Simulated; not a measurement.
# Tl2K2O2GdB2Ru3, r2SCAN: a self-consistent calculation at fixed positions

Program: an electronic-structure code (development build), plane waves with its own PAW datasets. The cell is a stack of two films. It was generated, and needn't be a real material.

## Input

Lengths are in Å, energies in eV and positions fractional. Keys for the starting density, mixing and convergence are left out.

```yaml
crystal:
  lattice:
    - [3.331656, -0.023385, 0.051294]
    - [0.041453, -5.84597, 0.0169]
    - [0.180691, -0.033584, 11.756821]
  atoms:
    - { symbol: Tl, position: [0.309369, 0.553236, 0.439997] }
    - { symbol: Tl, position: [0.816987, 0.706631, 0.174179] }
    - { symbol: K, position: [0.348362, 0.201656, 0.168316] }
    - { symbol: K, position: [0.797021, 0.025821, 0.469357] }
    - { symbol: O, position: [0.790938, 0.383256, 0.301234] }
    - { symbol: O, position: [0.350756, 0.878686, 0.308007] }
    - { symbol: Gd, position: [0.283324, 0.303079, 0.696208] }
    - { symbol: B, position: [0.232873, 0.811963, 0.824832] }
    - { symbol: B, position: [0.238228, 0.279108, 0.935719] }
    - { symbol: Ru, position: [0.814273, 0.055152, 0.889412] }
    - { symbol: Ru, position: [0.796234, 0.553747, 0.894734] }
    - { symbol: Ru, position: [0.783558, 0.794576, 0.703283] }
kpoints:
  mp_grid: { grid: [5, 3, 2], shift: [0.0, 0.5, 0.5] }
magnetization:
  spin_polarized: false
scf:
  occupations: { method: fermi_dirac }
  lower_state_search: standard
hamiltonian:
  pseudopotentials: { kind: paw }
  xc: r2scan
basis:
  ecutwfc: 500
```

## Result

- Free energy: -54459.7093 eV per cell, -4538.3091 eV per atom (its zero depends on the PAW datasets)
- Energy extrapolated to zero smearing: -54459.5528 eV per cell
- Valence electrons: 128
- k-points at the start of the run: 15
- Spin: not polarised

Electrons near each atom are the smooth valence density's integral over a sphere (radii in Å: Tl 1.40, K 1.40, O 0.95, Gd 1.40, B 1.15, Ru 1.40). The spheres may overlap, only waves up to 11 Å⁻¹ are summed, and the values aren't ionic charges.

| Atom | Electrons |
|---|---|
| Tl 1 | 11.24 |
| Tl 2 | 11.23 |
| K 3 | 7.96 |
| K 4 | 7.93 |
| O 5 | 5.54 |
| O 6 | 5.55 |
| Gd 7 | 15.85 |
| B 8 | 2.89 |
| B 9 | 2.74 |
| Ru 10 | 15.28 |
| Ru 11 | 15.02 |
| Ru 12 | 15.15 |

Long-wave Fourier components of the smooth valence density, as its integral over the cell times exp(-iG·r), in electrons:

| h k l | d, Å | Re | Im |
|---|---|---|---|
| 0 0 1 | 11.752 | 3.84 | 18.2 |
| 0 0 2 | 5.876 | -21.6 | 16.0 |
| 0 1 0 | 5.846 | -4.27 | 4.46 |
| 0 1 1 | 5.245 | 5.75 | 1.60 |
| 0 1 -1 | 5.223 | -1.67 | -4.18 |
| 0 1 2 | 4.155 | -1.79 | -4.22 |
| 0 1 -2 | 4.133 | 0.31 | -1.01 |
| 0 0 3 | 3.917 | -6.50 | 3.46 |
| 1 0 0 | 3.330 | 4.55 | 17.0 |
| 0 1 3 | 3.263 | 0.58 | -2.80 |
| 0 1 -3 | 3.246 | -6.64 | -6.92 |
| 1 0 1 | 3.230 | -0.69 | 22.7 |
| 1 0 -1 | 3.179 | 15.2 | 9.15 |
| 0 0 4 | 2.938 | -10.3 | 38.7 |

This state isn't known to be the ground state.
